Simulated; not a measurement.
# Nb6Tl2, PBEsol: a self-consistent calculation at fixed positions

Program: an electronic-structure code (development build), plane waves with its own PAW datasets. The cell matches entry 1521727 of the Crystallography Open Database, at 1.012 times its volume per atom.

## Input

Lengths are in Å, energies in eV and positions fractional. Keys for the starting density, mixing and convergence are left out.

```yaml
crystal:
  lattice:
    - [5.317297, 0.0, 0.0]
    - [0.0, 5.317297, 0.0]
    - [0.0, 0.0, 5.317297]
  atoms:
    - { symbol: Nb, position: [0.25, 0.0, 0.5] }
    - { symbol: Nb, position: [0.5, 0.75, 0.0] }
    - { symbol: Nb, position: [0.75, 0.0, 0.5] }
    - { symbol: Nb, position: [0.5, 0.25, 0.0] }
    - { symbol: Nb, position: [0.0, 0.5, 0.75] }
    - { symbol: Nb, position: [0.0, 0.5, 0.25] }
    - { symbol: Tl, position: [0.0, 0.0, 0.0] }
    - { symbol: Tl, position: [0.5, 0.5, 0.5] }
kpoints:
  mp_grid: { grid: [4, 4, 4], shift: [0.5, 0.5, 0.5] }
magnetization:
  spin_polarized: false
scf:
  occupations: { method: fermi_dirac, width: 0.1152 }
  lower_state_search: "off"
hamiltonian:
  pseudopotentials: { kind: paw }
  xc: pbesol
basis:
  ecutwfc: 420
```

## Result

- Free energy: -49563.1491 eV per cell, -6195.3936 eV per atom (its zero depends on the PAW datasets)
- Energy extrapolated to zero smearing: -49562.9076 eV per cell
- Valence electrons: 104
- k-points at the start of the run: 4
- Spin: not polarised

Electrons near each atom are the smooth valence density's integral over a sphere (radii in Å: Nb 1.40, Tl 1.40). The spheres may overlap, only waves up to 11 Å⁻¹ are summed, and the values aren't ionic charges.

| Atom | Electrons |
|---|---|
| Nb 1 | 11.41 |
| Nb 2 | 11.41 |
| Nb 3 | 11.41 |
| Nb 4 | 11.41 |
| Nb 5 | 11.41 |
| Nb 6 | 11.41 |
| Tl 7 | 11.68 |
| Tl 8 | 11.68 |

Long-wave Fourier components of the smooth valence density, as its integral over the cell times exp(-iG·r), in electrons:

| h k l | d, Å | Re | Im |
|---|---|---|---|
| 0 1 1 | 3.760 | 0.13 | 0.00 |
| 0 1 -1 | 3.760 | 0.13 | 0.00 |
| 1 0 1 | 3.760 | 0.13 | 0.00 |
| 1 0 -1 | 3.760 | 0.13 | 0.00 |
| 1 1 0 | 3.760 | 0.13 | 0.00 |
| 1 -1 0 | 3.760 | 0.13 | 0.00 |
| 0 0 2 | 2.659 | 23.7 | 0.00 |
| 0 2 0 | 2.659 | 23.7 | 0.00 |
| 2 0 0 | 2.659 | 23.7 | 0.00 |
| 0 1 2 | 2.378 | 19.8 | 0.00 |
| 0 1 -2 | 2.378 | 19.8 | 0.00 |
| 0 2 1 | 2.378 | -19.8 | 0.00 |
| 0 2 -1 | 2.378 | -19.8 | 0.00 |
| 1 0 2 | 2.378 | -19.8 | 0.00 |

This state isn't known to be the ground state.
